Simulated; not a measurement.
# PtCoF6, r2SCAN +U: a self-consistent calculation at fixed positions

Program: an electronic-structure code (development build), plane waves with its own PAW datasets. The cell is strained, with displaced atoms. It was generated, and needn't be a real material.

## Input

Lengths are in Å, energies in eV and positions fractional. Keys for the starting density, mixing and convergence are left out.

```yaml
crystal:
  lattice:
    - [4.902697, 0.229789, 0.057395]
    - [-2.252346, 4.130886, -0.104246]
    - [-0.079827, -2.910832, 4.91847]
  atoms:
    - { symbol: Pt, position: [0.008123, 0.012163, 0.997476] }
    - { symbol: Co, position: [0.496997, 0.011721, 0.490291] }
    - { symbol: F, position: [0.240808, 0.873551, 0.709838] }
    - { symbol: F, position: [0.898441, 0.204333, 0.801418] }
    - { symbol: F, position: [0.59095, 0.497401, 0.747282] }
    - { symbol: F, position: [0.785232, 0.096107, 0.242932] }
    - { symbol: F, position: [0.157579, 0.940508, 0.250736] }
    - { symbol: F, position: [0.395607, 0.449555, 0.21715] }
kpoints:
  mp_grid: { grid: [4, 5, 4], shift: [0.0, 0.0, 0.5] }
magnetization:
  spin_polarized: true
scf:
  occupations: { method: gaussian, width: 0.1204 }
hamiltonian:
  pseudopotentials: { kind: paw }
  xc: r2scan
  hubbard:
    projectors: all-electron-ortho-atomic
    sites: [{ species: Co, l: d, u_eff: 1.63 }]
basis:
  ecutwfc: 500
```

## Result

- Free energy: -22522.4055 eV per cell, -2815.3007 eV per atom (its zero depends on the PAW datasets)
- Energy extrapolated to zero smearing: -22522.4055 eV per cell
- Valence electrons: 77
- k-points at the start of the run: 40
- Spin: collinear
- Total spin moment of the cell: about 3.0 μB

Electrons near each atom are the smooth valence density's integral over a sphere (radii in Å: Pt 1.40, Co 1.39, F 0.96). The spheres may overlap, only waves up to 11 Å⁻¹ are summed, and the values aren't ionic charges. The spin moments are the program's own, from other spheres that don't overlap.

| Atom | Electrons | Spin moment, μB |
|---|---|---|
| Pt 1 | 17.83 | 0.03 |
| Co 2 | 16.54 | 2.54 |
| F 3 | 6.75 | 0.04 |
| F 4 | 6.76 | 0.02 |
| F 5 | 6.73 | 0.04 |
| F 6 | 6.84 | 0.01 |
| F 7 | 6.86 | 0.02 |
| F 8 | 6.77 | 0.02 |

Eigenvalues of the Hubbard occupation matrices (spin up; spin down):

- Co 2 3d: 0.98 0.98 1.00 1.00 1.00; 0.04 0.09 0.10 0.98 1.00

Long-wave Fourier components of the smooth valence density, as the integral over the cell of the density times exp(-iG·r), in electrons:

| h k l | d, Å | Re | Im |
|---|---|---|---|
| 0 0 1 | 4.865 | 1.54 | -0.95 |
| 1 0 0 | 4.230 | -0.77 | -3.03 |
| 0 1 -1 | 4.102 | -0.52 | 2.54 |
| 1 -1 0 | 3.881 | 2.61 | -1.43 |
| 1 0 -1 | 3.771 | 30.1 | 0.85 |
| 1 -1 1 | 3.612 | 30.4 | 0.82 |
| 0 1 0 | 3.604 | 29.9 | -6.50 |
| 1 0 1 | 2.818 | 19.3 | 2.38 |
| 0 1 -2 | 2.813 | 13.9 | -1.00 |
| 1 -1 -1 | 2.666 | 18.8 | 8.13 |
| 1 1 -1 | 2.548 | 8.17 | -2.87 |
| 2 -1 0 | 2.443 | -0.74 | 2.88 |
| 0 0 2 | 2.432 | -7.12 | -0.31 |
| 1 0 -2 | 2.430 | 2.68 | -1.99 |

This state isn't known to be the ground state.
